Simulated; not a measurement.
# Ti2Na2S4, r2SCAN: a self-consistent calculation at fixed positions

Program: an electronic-structure code (development build), plane waves with its own PAW datasets. The cell is strained, with displaced atoms. It was generated, and needn't be a real material.

## Input

Lengths are in Å, energies in eV and positions fractional. Keys for the starting density, mixing and convergence are left out.

```yaml
crystal:
  lattice:
    - [5.164473, 3.070494, -0.040133]
    - [-1.744519, 3.110379, -0.100958]
    - [-1.672864, 0.847629, 7.010362]
  atoms:
    - { symbol: Ti, position: [0.001312, 0.015355, 0.996809], spin: 1.0 }
    - { symbol: Ti, position: [0.489043, 0.507367, 0.999521], spin: -1.0 }
    - { symbol: Na, position: [0.245685, 0.263694, 0.498732], spin: 0.0 }
    - { symbol: Na, position: [0.753891, 0.749269, 0.490018], spin: 0.0 }
    - { symbol: S, position: [0.138207, 0.566648, 0.815804], spin: 0.0 }
    - { symbol: S, position: [0.64342, 0.078228, 0.819331], spin: 0.0 }
    - { symbol: S, position: [0.368156, 0.906524, 0.179345], spin: 0.0 }
    - { symbol: S, position: [0.85508, 0.423243, 0.176444], spin: 0.0 }
kpoints:
  mp_grid: { grid: [3, 5, 3], shift: [0.5, 0.0, 0.0] }
magnetization:
  spin_polarized: true
scf:
  occupations: { method: fermi_dirac }
hamiltonian:
  pseudopotentials: { kind: paw }
  xc: r2scan
basis:
  ecutwfc: 500
```

## Result

- Free energy: -11620.8179 eV per cell, -1452.6022 eV per atom (its zero depends on the PAW datasets)
- Energy extrapolated to zero smearing: -11620.7729 eV per cell
- Valence electrons: 66
- k-points at the start of the run: 23
- Spin: collinear
- Total spin moment of the cell: about -1.9 μB

Electrons near each atom are the smooth valence density's integral over a sphere (radii in Å: Ti 1.40, Na 1.40, S 1.32). The spheres may overlap, only waves up to 11 Å⁻¹ are summed, and the values aren't ionic charges. The spin moments are the program's own, from other spheres that don't overlap.

| Atom | Electrons | Spin moment, μB |
|---|---|---|
| Ti 1 | 11.21 | -0.66 |
| Ti 2 | 11.27 | -0.62 |
| Na 3 | 8.20 | -0.01 |
| Na 4 | 8.21 | -0.01 |
| S 5 | 5.58 | 0.01 |
| S 6 | 5.54 | 0.01 |
| S 7 | 5.58 | 0.01 |
| S 8 | 5.55 | 0.01 |

Long-wave Fourier components of the smooth valence density, as the integral over the cell of the density times exp(-iG·r), in electrons:

| h k l | d, Å | Re | Im |
|---|---|---|---|
| 0 0 1 | 7.045 | 13.8 | -0.21 |
| 1 0 0 | 5.936 | 0.25 | -0.40 |
| 1 0 -1 | 4.925 | -1.03 | -1.01 |
| 1 0 1 | 4.233 | 0.09 | 0.05 |
| 0 0 2 | 3.523 | 21.3 | 1.12 |
| 0 1 0 | 3.499 | -0.97 | -0.30 |
| 0 1 1 | 3.407 | 1.36 | -0.27 |
| 1 0 -2 | 3.255 | 1.10 | -1.05 |
| 1 1 0 | 3.089 | -0.83 | -0.17 |
| 1 -1 -1 | 2.982 | 0.65 | 1.29 |
| 2 0 0 | 2.968 | -0.80 | 0.87 |
| 1 -1 0 | 2.946 | 17.8 | 2.53 |
| 1 1 1 | 2.928 | 17.4 | -0.97 |
| 0 1 -1 | 2.918 | -0.25 | -0.52 |

This state isn't known to be the ground state.
